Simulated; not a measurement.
# S8Sc4Mn2, a composed functional: a self-consistent calculation at fixed positions

Program: an electronic-structure code (development build), plane waves with its own PAW datasets. The cell is a slab in vacuum. It was generated, and needn't be a real material.

## Input

Lengths are in Å, energies in eV and positions fractional. Keys for the starting density, mixing and convergence are left out.

```yaml
crystal:
  lattice:
    - [7.534285, 0.0, 0.0]
    - [3.768732, 6.560042, 0.0]
    - [0.0, 0.0, 18.068905]
  atoms:
    - { symbol: S, position: [0.477768, 0.464564, 0.224736] }
    - { symbol: S, position: [0.976299, 0.957105, 0.231332] }
    - { symbol: S, position: [0.476291, 0.931353, 0.219295] }
    - { symbol: S, position: [0.320202, 0.77198, 0.04033] }
    - { symbol: S, position: [0.294431, 0.30008, 0.03582] }
    - { symbol: S, position: [0.795295, 0.784323, 0.037272] }
    - { symbol: S, position: [0.940447, 0.46952, 0.218955] }
    - { symbol: S, position: [0.785212, 0.316889, 0.040435] }
    - { symbol: Sc, position: [0.820186, 0.782706, 0.302939] }
    - { symbol: Sc, position: [0.630327, 0.620986, 0.127859] }
    - { symbol: Sc, position: [0.80445, 0.28823, 0.302959] }
    - { symbol: Sc, position: [0.308134, 0.794871, 0.308521] }
    - { symbol: Mn, position: [0.306192, 0.296406, 0.179812] }
    - { symbol: Mn, position: [0.974587, 0.952493, 0.090255] }
kpoints:
  mp_grid: { grid: [3, 3, 1], shift: [0.0, 0.0, 0.0] }
magnetization:
  spin_polarized: false
scf:
  occupations: { method: fermi_dirac, width: 0.0756 }
  lower_state_search: "off"
hamiltonian:
  pseudopotentials: { kind: paw }
  xc:
    exchange: { pbe: { weight: 1.0, kappa: 1.258, mu: 0.1853 } }
    correlation: { pbe: { weight: 1.0, beta: 0.0861 } }
basis:
  ecutwfc: 420
```

## Result

- Free energy: -23440.1343 eV per cell, -1674.2953 eV per atom (its zero depends on the PAW datasets)
- Energy extrapolated to zero smearing: -23439.8814 eV per cell
- Valence electrons: 122
- k-points at the start of the run: 5
- Spin: not polarised

Electrons near each atom are the smooth valence density's integral over a sphere (radii in Å: S 1.32, Sc 1.40, Mn 1.40). The spheres may overlap, only waves up to 11 Å⁻¹ are summed, and the values aren't ionic charges.

| Atom | Electrons |
|---|---|
| S 1 | 5.37 |
| S 2 | 5.37 |
| S 3 | 5.32 |
| S 4 | 5.09 |
| S 5 | 4.83 |
| S 6 | 5.04 |
| S 7 | 5.35 |
| S 8 | 5.06 |
| Sc 9 | 9.38 |
| Sc 10 | 9.50 |
| Sc 11 | 9.42 |
| Sc 12 | 9.38 |
| Mn 13 | 14.06 |
| Mn 14 | 13.98 |

Long-wave Fourier components of the smooth valence density, as its integral over the cell times exp(-iG·r), in electrons:

| h k l | d, Å | Re | Im |
|---|---|---|---|
| 0 0 1 | 18.069 | 42.4 | -88.1 |
| 0 0 2 | 9.034 | -28.0 | -32.3 |
| 0 1 0 | 6.560 | 2.26 | 8.52 |
| 1 1 0 | 6.534 | 9.64 | -2.62 |
| 1 0 0 | 6.533 | 4.78 | 6.41 |
| 0 1 1 | 6.166 | 6.62 | -0.17 |
| 0 1 -1 | 6.166 | -3.29 | -0.50 |
| 1 1 1 | 6.145 | -0.72 | -2.00 |
| 1 1 -1 | 6.145 | 4.75 | 7.84 |
| 1 0 1 | 6.144 | 6.40 | -2.34 |
| 1 0 -1 | 6.144 | -1.45 | 0.52 |
| 0 0 3 | 6.023 | 7.23 | 2.54 |
| 0 1 2 | 5.308 | -0.16 | 2.90 |
| 0 1 -2 | 5.308 | 10.3 | 1.38 |

This state isn't known to be the ground state.
